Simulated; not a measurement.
# Cl4Si2Ba, a composed functional: a self-consistent calculation at fixed positions

Program: an electronic-structure code (development build), plane waves with its own PAW datasets. The cell is a crystal's, with a point defect. It was generated, and needn't be a real material.

## Input

Lengths are in Å, energies in eV and positions fractional. Keys for the starting density, mixing and convergence are left out.

```yaml
crystal:
  lattice:
    - [5.299287, 0.056436, 0.001488]
    - [0.080368, 7.622126, 0.061665]
    - [0.001962, 0.057097, 6.965522]
  atoms:
    - { symbol: Cl, position: [0.017638, 0.258368, 0.602894] }
    - { symbol: Cl, position: [0.992329, 0.752543, 0.586466] }
    - { symbol: Cl, position: [0.512442, 0.236599, 0.406306] }
    - { symbol: Cl, position: [0.486588, 0.761109, 0.408657] }
    - { symbol: Si, position: [0.989229, 0.496402, 0.306795] }
    - { symbol: Si, position: [0.497062, 0.008128, 0.697935] }
    - { symbol: Ba, position: [0.50206, 0.491382, 0.89518] }
kpoints:
  mp_grid: { grid: [2, 2, 2], shift: [0, 0, 0] }
magnetization:
  spin_polarized: false
scf:
  occupations: { method: fermi_dirac, width: 0.029 }
hamiltonian:
  pseudopotentials: { kind: paw }
  xc:
    exchange: pbe
    correlation: pbe
    exx: [{ coeff: 0.34, omega: 1.039 }, { coeff: 0.113 }]
basis:
  ecutwfc: 420
```

## Result

The hybrid ran on the mesh above. Its free energy and density were then corrected to a 4×3×3 mesh, by adding the change that a PBE run showed between the two meshes.

- Free energy: -11548.4252 eV per cell, -1649.7750 eV per atom (its zero depends on the PAW datasets)
- Valence electrons: 46
- k-points at the start of the run: 8
- Spin: not polarised

Electrons near each atom are the smooth valence density's integral over a sphere (radii in Å: Cl 1.28, Si 1.40, Ba 1.40). The spheres may overlap, only waves up to 11 Å⁻¹ are summed, and the values aren't ionic charges.

| Atom | Electrons |
|---|---|
| Cl 1 | 6.12 |
| Cl 2 | 6.12 |
| Cl 3 | 6.13 |
| Cl 4 | 6.11 |
| Si 5 | 2.50 |
| Si 6 | 2.47 |
| Ba 7 | 7.23 |

Long-wave Fourier components of the smooth valence density, as its integral over the cell times exp(-iG·r), in electrons:

| h k l | d, Å | Re | Im |
|---|---|---|---|
| 0 1 0 | 7.620 | -7.13 | -0.61 |
| 0 0 1 | 6.965 | -17.0 | 4.65 |
| 1 0 0 | 5.298 | -6.55 | -0.18 |
| 0 1 1 | 5.183 | -4.75 | -0.67 |
| 0 1 -1 | 5.100 | -6.09 | -0.60 |
| 1 1 0 | 4.394 | 0.73 | 0.20 |
| 1 -1 0 | 4.308 | 0.67 | -0.58 |
| 1 0 1 | 4.218 | -3.84 | 4.69 |
| 1 0 -1 | 4.216 | -4.44 | -4.13 |
| 0 2 0 | 3.810 | -10.2 | 0.94 |
| 1 1 1 | 3.732 | 5.36 | 2.17 |
| 1 1 -1 | 3.700 | 5.15 | -2.30 |
| 1 -1 -1 | 3.678 | 5.41 | -3.79 |
| 1 -1 1 | 3.649 | 5.00 | 3.80 |

This state isn't known to be the ground state.
